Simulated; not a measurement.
# SnAg2S4Ba, a composed functional: a self-consistent calculation at fixed positions

Program: an electronic-structure code (development build), plane waves with its own PAW datasets. The cell is a known structure type with other elements put in, at an estimated volume. It was generated, and needn't be a real material.

## Input

Lengths are in Å, energies in eV and positions fractional. Keys for the starting density, mixing and convergence are left out.

```yaml
crystal:
  lattice:
    - [-3.427205, 3.427205, 4.024004]
    - [3.427205, -3.427205, 4.024004]
    - [3.427205, 3.427205, -4.024004]
  atoms:
    - { symbol: Sn, position: [0.5, 0.5, 0.0] }
    - { symbol: Ag, position: [0.75, 0.25, 0.5] }
    - { symbol: Ag, position: [0.25, 0.75, 0.5] }
    - { symbol: S, position: [0.5323, 0.5323, 0.3766] }
    - { symbol: S, position: [0.4677, 0.8443, 0.0] }
    - { symbol: S, position: [0.1557, 0.1557, 0.6234] }
    - { symbol: S, position: [0.8443, 0.4677, 0.0] }
    - { symbol: Ba, position: [0.0, 0.0, 0.0] }
kpoints:
  mp_grid: { grid: [4, 4, 4], shift: [0.0, 0.0, 0.0] }
magnetization:
  spin_polarized: false
scf:
  occupations: { method: fermi_dirac }
  lower_state_search: "off"
hamiltonian:
  pseudopotentials: { kind: paw }
  xc: { exchange: r2scan, correlation: pbesol }
basis:
  ecutwfc: 500
```

## Result

- Free energy: -30888.5580 eV per cell, -3861.0697 eV per atom (its zero depends on the PAW datasets)
- Energy extrapolated to zero smearing: -30888.5580 eV per cell
- Valence electrons: 86
- k-points at the start of the run: 13
- Spin: not polarised

Electrons near each atom are the smooth valence density's integral over a sphere (radii in Å: Sn 1.40, Ag 1.40, S 1.32, Ba 1.40). The spheres may overlap, only waves up to 11 Å⁻¹ are summed, and the values aren't ionic charges.

| Atom | Electrons |
|---|---|
| Sn 1 | 12.94 |
| Ag 2 | 18.01 |
| Ag 3 | 18.01 |
| S 4 | 5.57 |
| S 5 | 5.57 |
| S 6 | 5.57 |
| S 7 | 5.57 |
| Ba 8 | 7.32 |

Long-wave Fourier components of the smooth valence density, as the integral over the cell of the density times exp(-iG·r), in electrons:

| h k l | d, Å | Re | Im |
|---|---|---|---|
| 0 1 0 | 5.218 | -8.57 | 0.00 |
| 0 1 -1 | 5.218 | -8.57 | 0.00 |
| 1 0 0 | 5.218 | -8.57 | 0.00 |
| 1 0 -1 | 5.218 | -8.57 | 0.00 |
| 0 0 1 | 4.847 | -12.4 | 0.00 |
| 1 -1 0 | 4.847 | -12.4 | 0.00 |
| 1 1 -1 | 4.024 | -20.7 | 0.00 |
| 1 -1 1 | 3.427 | 31.4 | 0.00 |
| 1 -1 -1 | 3.427 | 31.4 | 0.00 |
| 0 2 -1 | 3.096 | 37.2 | 9.00 |
| 1 1 0 | 3.096 | 37.2 | -9.00 |
| 1 1 -2 | 3.096 | 37.2 | -9.00 |
| 2 0 -1 | 3.096 | 37.2 | 9.00 |
| 0 1 1 | 2.865 | -3.17 | 5.43 |

This state isn't known to be the ground state.
